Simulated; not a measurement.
# HoPt2, PBE: a self-consistent calculation at fixed positions

Program: an electronic-structure code (development build), plane waves with its own PAW datasets. The cell is a known structure type with other elements put in, then strained and with its atoms displaced. It was generated, and needn't be a real material.

## Input

Lengths are in Å, energies in eV and positions fractional. Keys for the starting density, mixing and convergence are left out.

```yaml
crystal:
  lattice:
    - [2.250418, 3.9555, 0.022144]
    - [-2.315846, 3.993275, -0.016493]
    - [0.026792, 0.002262, 3.17864]
  atoms:
    - { symbol: Ho, position: [0.933925, 0.013885, 0.964486], spin: 4.0 }
    - { symbol: Pt, position: [0.334572, 0.319158, 0.427181] }
    - { symbol: Pt, position: [0.63838, 0.68212, 0.408575] }
kpoints:
  mp_grid: { grid: [5, 5, 6], shift: [0.0, 0.0, 0.5] }
magnetization:
  spin_polarized: true
scf:
  occupations: { method: fermi_dirac, width: 0.0322 }
hamiltonian:
  pseudopotentials: { kind: paw }
  xc: pbe
basis:
  ecutwfc: 420
```

## Result

- Free energy: -36367.4964 eV per cell, -12122.4988 eV per atom (its zero depends on the PAW datasets)
- Energy extrapolated to zero smearing: -36367.4890 eV per cell
- Valence electrons: 57
- k-points at the start of the run: 75
- Spin: collinear
- Total spin moment of the cell: about 3.6 μB

Electrons near each atom are the smooth valence density's integral over a sphere (radii in Å: Ho 1.40, Pt 1.40). The spheres may overlap, only waves up to 11 Å⁻¹ are summed, and the values aren't ionic charges. The spin moments are the program's own, from other spheres that don't overlap.

| Atom | Electrons | Spin moment, μB |
|---|---|---|
| Ho 1 | 18.97 | 3.67 |
| Pt 2 | 17.09 | -0.02 |
| Pt 3 | 17.07 | -0.02 |

Long-wave Fourier components of the smooth valence density, as its integral over the cell times exp(-iG·r), in electrons:

| h k l | d, Å | Re | Im |
|---|---|---|---|
| 0 1 0 | 3.987 | 4.61 | -1.35 |
| 1 1 0 | 3.974 | 1.63 | 4.05 |
| 1 0 0 | 3.931 | -0.95 | 5.09 |
| 0 0 1 | 3.178 | -6.07 | -8.14 |
| 0 1 -1 | 2.502 | 16.8 | -6.77 |
| 1 0 1 | 2.490 | 18.5 | 13.2 |
| 1 1 1 | 2.484 | 16.5 | 10.5 |
| 1 1 -1 | 2.480 | 20.3 | -2.86 |
| 0 1 1 | 2.469 | 18.6 | 5.57 |
| 1 0 -1 | 2.453 | 19.6 | -1.65 |
| 1 2 0 | 2.308 | 26.5 | 3.81 |
| 1 -1 0 | 2.283 | 24.9 | 6.52 |
| 2 1 0 | 2.275 | 23.3 | 9.78 |
| 0 2 0 | 1.994 | 0.83 | -1.55 |

This state isn't known to be the ground state. An open f shell has many self-consistent states, and a run often ends in a higher one.
